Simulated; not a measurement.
# O6Ba2Fe2, LDA +U: a self-consistent calculation at fixed positions

Program: an electronic-structure code (development build), plane waves with its own PAW datasets. The cell is a known structure type with other elements put in, at an estimated volume. It was generated, and needn't be a real material.

## Input

Lengths are in Å, energies in eV and positions fractional. Keys for the starting density, mixing and convergence are left out.

```yaml
crystal:
  lattice:
    - [2.79955517, 4.84896864, 0.0]
    - [-2.79955517, 4.84896864, 0.0]
    - [0.0, 0.0, 4.82785463]
  atoms:
    - { symbol: O, position: [0.83333, 0.83333, 0.25] }
    - { symbol: O, position: [0.16667, 0.66666, 0.75] }
    - { symbol: O, position: [0.33334, 0.83333, 0.25] }
    - { symbol: O, position: [0.16667, 0.16667, 0.75] }
    - { symbol: O, position: [0.83333, 0.33334, 0.25] }
    - { symbol: O, position: [0.66666, 0.16667, 0.75] }
    - { symbol: Ba, position: [0.3333, 0.3334, 0.25] }
    - { symbol: Ba, position: [0.6666, 0.6667, 0.75] }
    - { symbol: Fe, position: [0.0, 0.0, 0.0] }
    - { symbol: Fe, position: [0.0, 0.0, 0.5] }
kpoints:
  mp_grid: { grid: [4, 4, 4], shift: [0.0, 0.0, 0.5] }
magnetization:
  spin_polarized: false
scf:
  occupations: { method: fermi_dirac }
  lower_state_search: "off"
hamiltonian:
  pseudopotentials: { kind: paw }
  xc: lda
  hubbard:
    projectors: all-electron-ortho-atomic
    sites:
      - { species: Fe, l: d, u_eff: 1.35 }
      - { species: O, l: p, u_eff: 2.3 }
basis:
  ecutwfc: 420
```

## Result

- Free energy: -23725.7194 eV per cell, -2372.5719 eV per atom (its zero depends on the PAW datasets)
- Energy extrapolated to zero smearing: -23725.5666 eV per cell
- Valence electrons: 88
- k-points at the start of the run: 14
- Spin: not polarised

Electrons near each atom are the smooth valence density's integral over a sphere (radii in Å: O 0.95, Ba 1.40, Fe 1.40). The spheres may overlap, only waves up to 11 Å⁻¹ are summed, and the values aren't ionic charges.

| Atom | Electrons |
|---|---|
| O 1 | 5.55 |
| O 2 | 5.55 |
| O 3 | 5.55 |
| O 4 | 5.55 |
| O 5 | 5.55 |
| O 6 | 5.55 |
| Ba 7 | 7.35 |
| Ba 8 | 7.35 |
| Fe 9 | 16.33 |
| Fe 10 | 16.33 |

Eigenvalues of the Hubbard occupation matrices (for one spin):

- O 1 2p: 0.79 0.81 0.89
- O 2 2p: 0.79 0.81 0.89
- O 3 2p: 0.79 0.81 0.89
- O 4 2p: 0.79 0.81 0.89
- O 5 2p: 0.79 0.81 0.89
- O 6 2p: 0.79 0.81 0.89
- Fe 9 3d: 0.43 0.43 0.64 0.84 0.84
- Fe 10 3d: 0.43 0.43 0.64 0.84 0.84

Long-wave Fourier components of the smooth valence density, as its integral over the cell times exp(-iG·r), in electrons:

| h k l | d, Å | Re | Im |
|---|---|---|---|
| 0 1 0 | 4.849 | 26.4 | 0.00 |
| 1 0 0 | 4.849 | 26.4 | 0.00 |
| 1 1 0 | 4.849 | 26.4 | 0.00 |
| 0 1 1 | 3.421 | 0.92 | 0.00 |
| 0 1 -1 | 3.421 | -0.92 | 0.00 |
| 1 0 1 | 3.421 | 0.92 | 0.00 |
| 1 0 -1 | 3.421 | -0.92 | 0.00 |
| 1 1 1 | 3.421 | -0.92 | 0.00 |
| 1 1 -1 | 3.421 | 0.92 | 0.00 |
| 1 -1 0 | 2.800 | 19.0 | 0.00 |
| 1 2 0 | 2.800 | 19.0 | 0.00 |
| 2 1 0 | 2.800 | 19.0 | 0.00 |
| 0 2 0 | 2.425 | 6.31 | 0.00 |
| 2 0 0 | 2.425 | 6.31 | 0.00 |

This state isn't known to be the ground state.
